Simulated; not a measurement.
# Hg4Tl2Sr2, PBE: a self-consistent calculation at fixed positions

Program: an electronic-structure code (development build), plane waves with its own PAW datasets. The cell is a known structure type with other elements put in, at an estimated volume. It was generated, and needn't be a real material.

## Input

Lengths are in Å, energies in eV and positions fractional. Keys for the starting density, mixing and convergence are left out.

```yaml
crystal:
  lattice:
    - [4.643258, 0.0, 0.0]
    - [2.321629, -5.684273, 0.0]
    - [0.0, 0.0, -8.414872]
  atoms:
    - { symbol: Hg, position: [0.14675, 0.7065, 0.44842] }
    - { symbol: Hg, position: [0.85325, 0.2935, 0.94842] }
    - { symbol: Hg, position: [0.85325, 0.2935, 0.55158] }
    - { symbol: Hg, position: [0.14675, 0.7065, 0.05158] }
    - { symbol: Tl, position: [0.28169, 0.43662, 0.75] }
    - { symbol: Tl, position: [0.71831, 0.56338, 0.25] }
    - { symbol: Sr, position: [0.43484, 0.13032, 0.25] }
    - { symbol: Sr, position: [0.56516, 0.86968, 0.75] }
kpoints:
  mp_grid: { grid: [4, 3, 2], shift: [0.5, 0.5, 0.5] }
magnetization:
  spin_polarized: false
scf:
  occupations: { method: fermi_dirac }
  lower_state_search: "off"
hamiltonian:
  pseudopotentials: { kind: paw }
  xc: pbe
basis:
  ecutwfc: 420
```

## Result

- Free energy: -85232.5559 eV per cell, -10654.0695 eV per atom (its zero depends on the PAW datasets)
- Energy extrapolated to zero smearing: -85232.4968 eV per cell
- Valence electrons: 126
- k-points at the start of the run: 6
- Spin: not polarised

Electrons near each atom are the smooth valence density's integral over a sphere (radii in Å: Hg 1.40, Tl 1.40, Sr 1.40). The spheres may overlap, only waves up to 11 Å⁻¹ are summed, and the values aren't ionic charges.

| Atom | Electrons |
|---|---|
| Hg 1 | 18.59 |
| Hg 2 | 18.59 |
| Hg 3 | 18.59 |
| Hg 4 | 18.59 |
| Tl 5 | 11.43 |
| Tl 6 | 11.43 |
| Sr 7 | 8.00 |
| Sr 8 | 8.00 |

Long-wave Fourier components of the smooth valence density, as its integral over the cell times exp(-iG·r), in electrons:

| h k l | d, Å | Re | Im |
|---|---|---|---|
| 0 1 0 | 5.684 | -28.0 | 0.00 |
| 0 1 1 | 4.710 | 17.6 | 0.00 |
| 0 1 -1 | 4.710 | -17.6 | 0.00 |
| 1 0 0 | 4.298 | 22.6 | 0.00 |
| 1 1 0 | 4.298 | 22.6 | 0.00 |
| 0 0 2 | 4.207 | 18.5 | 0.00 |
| 1 0 1 | 3.828 | -2.69 | 0.00 |
| 1 0 -1 | 3.828 | 2.69 | 0.00 |
| 1 1 1 | 3.828 | 2.71 | 0.00 |
| 1 1 -1 | 3.828 | -2.71 | 0.00 |
| 0 1 2 | 3.382 | -4.54 | 0.00 |
| 0 1 -2 | 3.382 | -4.54 | 0.00 |
| 1 0 2 | 3.007 | 35.4 | 0.00 |
| 1 0 -2 | 3.007 | 35.4 | 0.00 |

This state isn't known to be the ground state.
